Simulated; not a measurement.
# N2Ti2I2, a composed functional: a self-consistent calculation at fixed positions

Program: an electronic-structure code (development build), plane waves with its own PAW datasets. The cell is strained, with displaced atoms. It was generated, and needn't be a real material.

## Input

Lengths are in Å, energies in eV and positions fractional. Keys for the starting density, mixing and convergence are left out.

```yaml
crystal:
  lattice:
    - [3.82643, -0.056208, 0.016295]
    - [-0.050133, 3.392698, -0.070496]
    - [0.037026, -0.179599, 8.707089]
  atoms:
    - { symbol: "N", position: [0.994071, 0.007373, 0.972821] }
    - { symbol: "N", position: [0.502255, 0.495289, 0.035539] }
    - { symbol: Ti, position: [0.998367, 0.506772, 0.067756], spin: 1.0 }
    - { symbol: Ti, position: [0.479816, 0.987474, 0.921996], spin: 1.0 }
    - { symbol: I, position: [0.974623, 0.995941, 0.320301] }
    - { symbol: I, position: [0.506063, 0.498504, 0.678914] }
kpoints:
  mp_grid: { grid: [3, 3, 1], shift: [0, 0, 0] }
magnetization:
  spin_polarized: true
scf:
  occupations: { method: gaussian, width: 0.0133 }
hamiltonian:
  pseudopotentials: { kind: paw }
  xc: { exchange: pbesol, correlation: pbesol, exx: { coeff: 0.228 } }
basis:
  ecutwfc: 420
```

## Result

The hybrid ran on the mesh above. Its free energy and density were then corrected to a 5×5×2 mesh, by adding the change that a PBEsol run showed between the two meshes.

- Free energy: -20640.4376 eV per cell, -3440.0729 eV per atom (its zero depends on the PAW datasets)
- Valence electrons: 68
- k-points at the start of the run: 5
- Spin: collinear, with every site's spin moment under 0.01 μB

Electrons near each atom are the smooth valence density's integral over a sphere (radii in Å: N 1.02, Ti 1.40, I 1.40). The spheres may overlap, only waves up to 11 Å⁻¹ are summed, and the values aren't ionic charges.

| Atom | Electrons |
|---|---|
| N 1 | 5.21 |
| N 2 | 5.14 |
| Ti 3 | 12.14 |
| Ti 4 | 11.87 |
| I 5 | 15.18 |
| I 6 | 15.20 |

Long-wave Fourier components of the smooth valence density, as its integral over the cell times exp(-iG·r), in electrons:

| h k l | d, Å | Re | Im |
|---|---|---|---|
| 0 0 1 | 8.701 | 15.7 | 0.32 |
| 0 0 2 | 4.351 | 2.36 | 0.24 |
| 1 0 0 | 3.825 | -0.07 | 1.58 |
| 1 0 1 | 3.511 | 2.18 | -27.6 |
| 1 0 -1 | 3.492 | -1.31 | 24.4 |
| 0 1 0 | 3.389 | -0.02 | 0.86 |
| 0 1 -1 | 3.203 | -0.35 | 11.7 |
| 0 1 1 | 3.115 | 0.04 | -10.5 |
| 0 0 3 | 2.900 | 27.5 | -0.05 |
| 1 0 2 | 2.884 | 0.77 | 5.02 |
| 1 0 -2 | 2.862 | 1.03 | -8.02 |
| 0 1 -2 | 2.729 | -0.16 | -27.2 |
| 0 1 2 | 2.622 | -1.04 | 26.4 |
| 1 -1 0 | 2.574 | 10.9 | 0.23 |

This state isn't known to be the ground state.
